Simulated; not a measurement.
# Au4Pb2P4, r2SCAN with spin-orbit coupling: a self-consistent calculation at fixed positions

Program: an electronic-structure code (development build), plane waves with its own PAW datasets. The cell is strained, with displaced atoms. It was generated, and needn't be a real material.

## Input

Lengths are in Å, energies in eV and positions fractional. Keys for the starting density, mixing and convergence are left out.

```yaml
crystal:
  lattice:
    - [3.309234, 0.015526, 0.009727]
    - [1.62734, -5.753508, -0.000178]
    - [-0.033718, -0.009948, -11.449204]
  atoms:
    - { symbol: Au, position: [0.254468, 0.56315, 0.758712] }
    - { symbol: Au, position: [0.837692, 0.441908, 0.273101] }
    - { symbol: Au, position: [0.010595, 0.953439, 0.017192] }
    - { symbol: Au, position: [0.976783, 0.988715, 0.497333] }
    - { symbol: Pb, position: [0.386456, 0.082226, 0.745581] }
    - { symbol: Pb, position: [0.495105, 0.9548, 0.265001] }
    - { symbol: P, position: [0.222478, 0.598627, 0.953703] }
    - { symbol: P, position: [0.717179, 0.390008, 0.462192] }
    - { symbol: P, position: [0.797176, 0.382101, 0.048018] }
    - { symbol: P, position: [0.216422, 0.589675, 0.561031] }
kpoints:
  mp_grid: { grid: [6, 3, 2], shift: [0.5, 0.0, 0.0] }
magnetization:
  noncollinear: true
  spin_orbit: true
scf:
  occupations: { method: fermi_dirac }
hamiltonian:
  pseudopotentials: { kind: paw_fr }
  xc: r2scan
basis:
  ecutwfc: 500
```

## Result

- Free energy: -79365.1299 eV per cell, -7936.5130 eV per atom (its zero depends on the PAW datasets)
- Energy extrapolated to zero smearing: -79365.0693 eV per cell
- Valence electrons: 124
- k-points at the start of the run: 18
- Spin: spinor wavefunctions, with every site's spin moment under 0.01 μB

Electrons near each atom are the smooth valence density's integral over a sphere (radii in Å: Au 1.40, Pb 1.40, P 1.39). The spheres may overlap, only waves up to 11 Å⁻¹ are summed, and the values aren't ionic charges.

| Atom | Electrons |
|---|---|
| Au 1 | 18.13 |
| Au 2 | 17.93 |
| Au 3 | 18.01 |
| Au 4 | 17.94 |
| Pb 5 | 11.97 |
| Pb 6 | 11.98 |
| P 7 | 5.17 |
| P 8 | 5.02 |
| P 9 | 4.57 |
| P 10 | 4.96 |

Long-wave Fourier components of the smooth valence density, as its integral over the cell times exp(-iG·r), in electrons:

| h k l | d, Å | Re | Im |
|---|---|---|---|
| 0 0 1 | 11.449 | -3.30 | -1.48 |
| 0 1 0 | 5.761 | 10.8 | 3.25 |
| 0 0 2 | 5.724 | -10.1 | 4.09 |
| 0 1 1 | 5.150 | -5.72 | 1.28 |
| 0 1 -1 | 5.143 | 4.77 | 7.89 |
| 0 1 2 | 4.064 | 30.2 | -0.06 |
| 0 1 -2 | 4.057 | 28.5 | 11.8 |
| 0 0 3 | 3.816 | 6.49 | -5.96 |
| 1 0 0 | 3.188 | 17.6 | -6.29 |
| 0 1 3 | 3.184 | -1.24 | -3.13 |
| 0 1 -3 | 3.179 | -1.74 | 4.31 |
| 1 1 0 | 3.173 | 15.4 | 1.11 |
| 1 0 -1 | 3.076 | -28.1 | 1.33 |
| 1 0 1 | 3.067 | 29.5 | -10.6 |

This state isn't known to be the ground state.
